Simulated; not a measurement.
# Bi2Cl9PbNb2, r2SCAN: a self-consistent calculation at fixed positions

Program: an electronic-structure code (development build), plane waves with its own PAW datasets. The cell is a known structure type with other elements put in, at an estimated volume. It was generated, and needn't be a real material.

## Input

Lengths are in Å, energies in eV and positions fractional. Keys for the starting density, mixing and convergence are left out.

```yaml
crystal:
  lattice:
    - [-3.325021, 3.331681, 0.0]
    - [3.325021, 0.0, 15.456625]
    - [3.325021, 3.331681, 0.0]
  atoms:
    - { symbol: Bi, position: [0.202, 0.404, 0.798] }
    - { symbol: Bi, position: [0.798, 0.596, 0.202] }
    - { symbol: Cl, position: [0.25, 0.5, 0.25] }
    - { symbol: Cl, position: [0.5, 0.0, 0.5] }
    - { symbol: Pb, position: [0.0, 0.0, 0.0] }
    - { symbol: Cl, position: [0.088, 0.176, 0.412] }
    - { symbol: Cl, position: [0.412, 0.824, 0.088] }
    - { symbol: Nb, position: [0.412, 0.824, 0.588] }
    - { symbol: Nb, position: [0.588, 0.176, 0.412] }
    - { symbol: Cl, position: [0.324, 0.648, 0.676] }
    - { symbol: Cl, position: [0.676, 0.352, 0.324] }
    - { symbol: Cl, position: [0.912, 0.824, 0.588] }
    - { symbol: Cl, position: [0.588, 0.176, 0.912] }
    - { symbol: Cl, position: [0.75, 0.5, 0.75] }
kpoints:
  mp_grid: { grid: [4, 2, 4], shift: [0.0, 0.5, 0.0] }
magnetization:
  spin_polarized: false
scf:
  occupations: { method: fermi_dirac, width: 0.0298 }
  lower_state_search: "off"
hamiltonian:
  pseudopotentials: { kind: paw }
  xc: r2scan
basis:
  ecutwfc: 500
```

## Result

- Free energy: -55629.5886 eV per cell, -3973.5420 eV per atom (its zero depends on the PAW datasets)
- Energy extrapolated to zero smearing: -55629.5599 eV per cell
- Valence electrons: 133
- k-points at the start of the run: 10
- Spin: not polarised

Electrons near each atom are the smooth valence density's integral over a sphere (radii in Å: Bi 1.40, Cl 1.28, Pb 1.40, Nb 1.40). The spheres may overlap, only waves up to 11 Å⁻¹ are summed, and the values aren't ionic charges.

| Atom | Electrons |
|---|---|
| Bi 1 | 12.60 |
| Bi 2 | 12.60 |
| Cl 3 | 6.27 |
| Cl 4 | 6.21 |
| Pb 5 | 11.75 |
| Cl 6 | 6.41 |
| Cl 7 | 6.41 |
| Nb 8 | 11.45 |
| Nb 9 | 11.45 |
| Cl 10 | 6.19 |
| Cl 11 | 6.19 |
| Cl 12 | 6.41 |
| Cl 13 | 6.41 |
| Cl 14 | 6.27 |

Long-wave Fourier components of the smooth valence density, as its integral over the cell times exp(-iG·r), in electrons:

| h k l | d, Å | Re | Im |
|---|---|---|---|
| 0 1 0 | 15.457 | -1.82 | 0.00 |
| 0 2 0 | 7.728 | 8.16 | 0.00 |
| 0 3 0 | 5.152 | -20.3 | 0.00 |
| 0 0 1 | 4.653 | -9.44 | 0.00 |
| 0 1 1 | 4.653 | -9.44 | 0.00 |
| 1 0 0 | 4.653 | -9.44 | 0.00 |
| 1 -1 0 | 4.653 | -9.44 | 0.00 |
| 0 1 -1 | 4.282 | -0.13 | 0.00 |
| 0 2 1 | 4.282 | -0.13 | 0.00 |
| 1 1 0 | 4.282 | -0.13 | 0.00 |
| 1 -2 0 | 4.282 | -0.13 | 0.00 |
| 0 4 0 | 3.864 | -9.23 | 0.00 |
| 0 2 -1 | 3.745 | 32.2 | 0.00 |
| 0 3 1 | 3.745 | 32.2 | 0.00 |

This state isn't known to be the ground state.
